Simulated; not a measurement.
# S6Ni6, r2SCAN +U: a self-consistent calculation at fixed positions

Program: an electronic-structure code (development build), plane waves with its own PAW datasets. The cell matches entry 8104265 of the Crystallography Open Database, at 1.000 times its volume per atom.

## Input

Lengths are in Å, energies in eV and positions fractional. Keys for the starting density, mixing and convergence are left out.

```yaml
crystal:
  lattice:
    - [-4.738602, 2.735848, 4.197853]
    - [4.738602, -2.735828, 2.098927]
    - [0.0, -5.471666, 1.049463]
  atoms:
    - { symbol: S, position: [0.18, 0.534, 0.0], spin: 0.0 }
    - { symbol: S, position: [0.68, 0.034, 0.0], spin: 0.0 }
    - { symbol: S, position: [0.357, 0.357, 0.646], spin: 0.0 }
    - { symbol: S, position: [0.857, 0.857, 0.646], spin: 0.0 }
    - { symbol: S, position: [0.357, 0.003, 0.354], spin: 0.0 }
    - { symbol: S, position: [0.857, 0.503, 0.354], spin: 0.0 }
    - { symbol: Ni, position: [0.132, 0.868, 0.0], spin: 2.0 }
    - { symbol: Ni, position: [0.632, 0.368, 0.0], spin: -2.0 }
    - { symbol: Ni, position: [0.0, 0.0, 0.264], spin: 2.0 }
    - { symbol: Ni, position: [0.5, 0.5, 0.264], spin: -2.0 }
    - { symbol: Ni, position: [0.0, 0.264, 0.736], spin: 2.0 }
    - { symbol: Ni, position: [0.5, 0.764, 0.736], spin: -2.0 }
kpoints:
  mp_grid: { grid: [3, 4, 4], shift: [0.5, 0.0, 0.5] }
magnetization:
  spin_polarized: true
scf:
  occupations: { method: cold, width: 0.0382 }
hamiltonian:
  pseudopotentials: { kind: paw }
  xc: r2scan
  hubbard:
    projectors: all-electron-ortho-atomic
    sites: [{ species: Ni, l: d, u: 2.7, j: 0.59 }]
basis:
  ecutwfc: 500
```

## Result

- Free energy: -40506.7381 eV per cell, -3375.5615 eV per atom (its zero depends on the PAW datasets)
- Energy extrapolated to zero smearing: -40506.7373 eV per cell
- Valence electrons: 144
- k-points at the start of the run: 24 (the crystal's symmetry wasn't imposed)
- Spin: collinear
- Total spin moment of the cell: about 0.0 μB

Electrons near each atom are the smooth valence density's integral over a sphere (radii in Å: S 1.32, Ni 1.38). The spheres may overlap, only waves up to 11 Å⁻¹ are summed, and the values aren't ionic charges. The spin moments are the program's own, from other spheres that don't overlap.

| Atom | Electrons | Spin moment, μB |
|---|---|---|
| S 1 | 5.58 | 0.04 |
| S 2 | 5.58 | -0.04 |
| S 3 | 5.59 | -0.03 |
| S 4 | 5.59 | 0.03 |
| S 5 | 5.59 | -0.03 |
| S 6 | 5.59 | 0.03 |
| Ni 7 | 18.00 | 1.04 |
| Ni 8 | 18.00 | -1.04 |
| Ni 9 | 18.00 | 1.02 |
| Ni 10 | 18.00 | -1.02 |
| Ni 11 | 18.00 | 1.02 |
| Ni 12 | 18.00 | -1.02 |

Long-wave Fourier components of the smooth valence density, as its integral over the cell times exp(-iG·r), in electrons:

| h k l | d, Å | Re | Im |
|---|---|---|---|
| 1 -1 -1 | 4.739 | 24.3 | -0.01 |
| 0 0 1 | 4.739 | 24.3 | 0.00 |
| 1 -1 0 | 4.739 | 24.3 | -0.01 |
| 1 1 0 | 2.939 | 46.0 | -20.8 |
| 2 0 0 | 2.939 | 46.0 | -20.8 |
| 1 1 1 | 2.939 | 46.0 | -20.8 |
| 1 -1 -2 | 2.736 | -36.4 | -45.0 |
| 2 -2 -1 | 2.736 | -36.4 | 45.0 |
| 1 -1 1 | 2.736 | -36.4 | -45.0 |
| 2 0 -1 | 2.498 | -7.72 | -31.5 |
| 0 2 1 | 2.498 | -7.73 | -31.5 |
| 2 0 1 | 2.498 | -7.72 | -31.5 |
| 2 -2 -2 | 2.369 | -21.5 | 0.01 |
| 0 0 2 | 2.369 | -21.5 | 0.00 |

This state isn't known to be the ground state.
